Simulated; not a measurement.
# Mn2K2P2, r2SCAN: a self-consistent calculation at fixed positions

Program: an electronic-structure code (development build), plane waves with its own PAW datasets. The cell matches entry 9008331 of the Crystallography Open Database, at 1.034 times its volume per atom.

## Input

Lengths are in Å, energies in eV and positions fractional. Keys for the starting density, mixing and convergence are left out.

```yaml
crystal:
  lattice:
    - [4.32329756, 0.0, 0.0]
    - [0.0, 4.32329756, 0.0]
    - [0.0, 0.0, 7.75463057]
  atoms:
    - { symbol: Mn, position: [0.0, 0.0, 0.0] }
    - { symbol: Mn, position: [0.5, 0.5, 0.0] }
    - { symbol: K, position: [0.5, 0.0, 0.644] }
    - { symbol: K, position: [0.0, 0.5, 0.356] }
    - { symbol: P, position: [0.5, 0.0, 0.188] }
    - { symbol: P, position: [0.0, 0.5, 0.812] }
kpoints:
  mp_grid: { grid: [4, 4, 3], shift: [0.5, 0.5, 0.0] }
magnetization:
  spin_polarized: false
scf:
  occupations: { method: fermi_dirac }
  lower_state_search: "off"
hamiltonian:
  pseudopotentials: { kind: paw }
  xc: r2scan
basis:
  ecutwfc: 500
```

## Result

- Free energy: -12409.7754 eV per cell, -2068.2959 eV per atom (its zero depends on the PAW datasets)
- Energy extrapolated to zero smearing: -12409.6449 eV per cell
- Valence electrons: 58
- k-points at the start of the run: 6
- Spin: not polarised

Electrons near each atom are the smooth valence density's integral over a sphere (radii in Å: Mn 1.40, K 1.40, P 1.39). The spheres may overlap, only waves up to 11 Å⁻¹ are summed, and the values aren't ionic charges.

| Atom | Electrons |
|---|---|
| Mn 1 | 14.14 |
| Mn 2 | 14.14 |
| K 3 | 7.86 |
| K 4 | 7.86 |
| P 5 | 4.39 |
| P 6 | 4.39 |

Long-wave Fourier components of the smooth valence density, as its integral over the cell times exp(-iG·r), in electrons:

| h k l | d, Å | Re | Im |
|---|---|---|---|
| 0 0 1 | 7.755 | 21.7 | 0.00 |
| 0 0 2 | 3.877 | 16.6 | 0.00 |
| 0 1 1 | 3.776 | 0.00 | 4.43 |
| 0 1 -1 | 3.776 | 0.00 | -4.43 |
| 1 0 1 | 3.776 | 0.00 | -4.43 |
| 1 0 -1 | 3.776 | 0.00 | 4.43 |
| 1 1 0 | 3.057 | 6.95 | 0.00 |
| 1 -1 0 | 3.057 | 6.95 | 0.00 |
| 0 1 2 | 2.886 | 0.00 | -11.6 |
| 0 1 -2 | 2.886 | 0.00 | 11.6 |
| 1 0 2 | 2.886 | 0.00 | 11.6 |
| 1 0 -2 | 2.886 | 0.00 | -11.6 |
| 1 1 1 | 2.844 | 24.9 | 0.00 |
| 1 1 -1 | 2.844 | 24.9 | 0.00 |

This state isn't known to be the ground state.
